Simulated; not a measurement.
# B2Ag2Sr, PBE0: a self-consistent calculation at fixed positions

Program: an electronic-structure code (development build), plane waves with its own PAW datasets. The cell is a known structure type with other elements put in, at an estimated volume. It was generated, and needn't be a real material.

## Input

Lengths are in Å, energies in eV and positions fractional. Keys for the starting density, mixing and convergence are left out.

```yaml
crystal:
  lattice:
    - [0.0, 4.117491, 0.0]
    - [4.117491, 0.0, 0.0]
    - [2.058745, 2.058745, -5.019638]
  atoms:
    - { symbol: B, position: [0.386, 0.386, 0.228] }
    - { symbol: B, position: [0.614, 0.614, 0.772] }
    - { symbol: Ag, position: [0.75, 0.25, 0.5] }
    - { symbol: Ag, position: [0.25, 0.75, 0.5] }
    - { symbol: Sr, position: [0.0, 0.0, 0.0] }
kpoints:
  mp_grid: { grid: [3, 3, 2], shift: [0, 0, 0] }
magnetization:
  spin_polarized: false
scf:
  occupations: { method: fermi_dirac, width: 0.0586 }
hamiltonian:
  pseudopotentials: { kind: paw }
  xc: pbe0
basis:
  ecutwfc: 420
```

## Result

The hybrid ran on the mesh above. Its free energy and density were then corrected to a 5×5×4 mesh, by adding the change that a PBE run showed between the two meshes.

- Free energy: -19041.9227 eV per cell, -3808.3845 eV per atom (its zero depends on the PAW datasets)
- Valence electrons: 54
- k-points at the start of the run: 8
- Spin: not polarised

Electrons near each atom are the smooth valence density's integral over a sphere (radii in Å: B 1.15, Ag 1.40, Sr 1.40). The spheres may overlap, only waves up to 11 Å⁻¹ are summed, and the values aren't ionic charges.

| Atom | Electrons |
|---|---|
| B 1 | 2.34 |
| B 2 | 2.34 |
| Ag 3 | 18.21 |
| Ag 4 | 18.21 |
| Sr 5 | 8.07 |

Long-wave Fourier components of the smooth valence density, as its integral over the cell times exp(-iG·r), in electrons:

| h k l | d, Å | Re | Im |
|---|---|---|---|
| 0 0 1 | 5.020 | -24.6 | 0.00 |
| 0 1 0 | 3.809 | 3.16 | 0.00 |
| 0 1 1 | 3.809 | 3.16 | 0.00 |
| 1 0 0 | 3.809 | 3.16 | 0.00 |
| 1 0 1 | 3.809 | 3.16 | 0.00 |
| 1 1 1 | 2.912 | -17.8 | 0.00 |
| 1 -1 0 | 2.912 | -17.8 | 0.00 |
| 1 0 2 | 2.597 | 4.83 | 0.00 |
| 0 1 2 | 2.597 | 4.83 | 0.00 |
| 0 1 -1 | 2.597 | 4.81 | 0.00 |
| 1 0 -1 | 2.597 | 4.81 | 0.00 |
| 1 1 0 | 2.518 | 25.7 | 0.00 |
| 1 1 2 | 2.518 | 25.7 | 0.00 |
| 1 -1 1 | 2.518 | 25.7 | 0.00 |

This state isn't known to be the ground state.
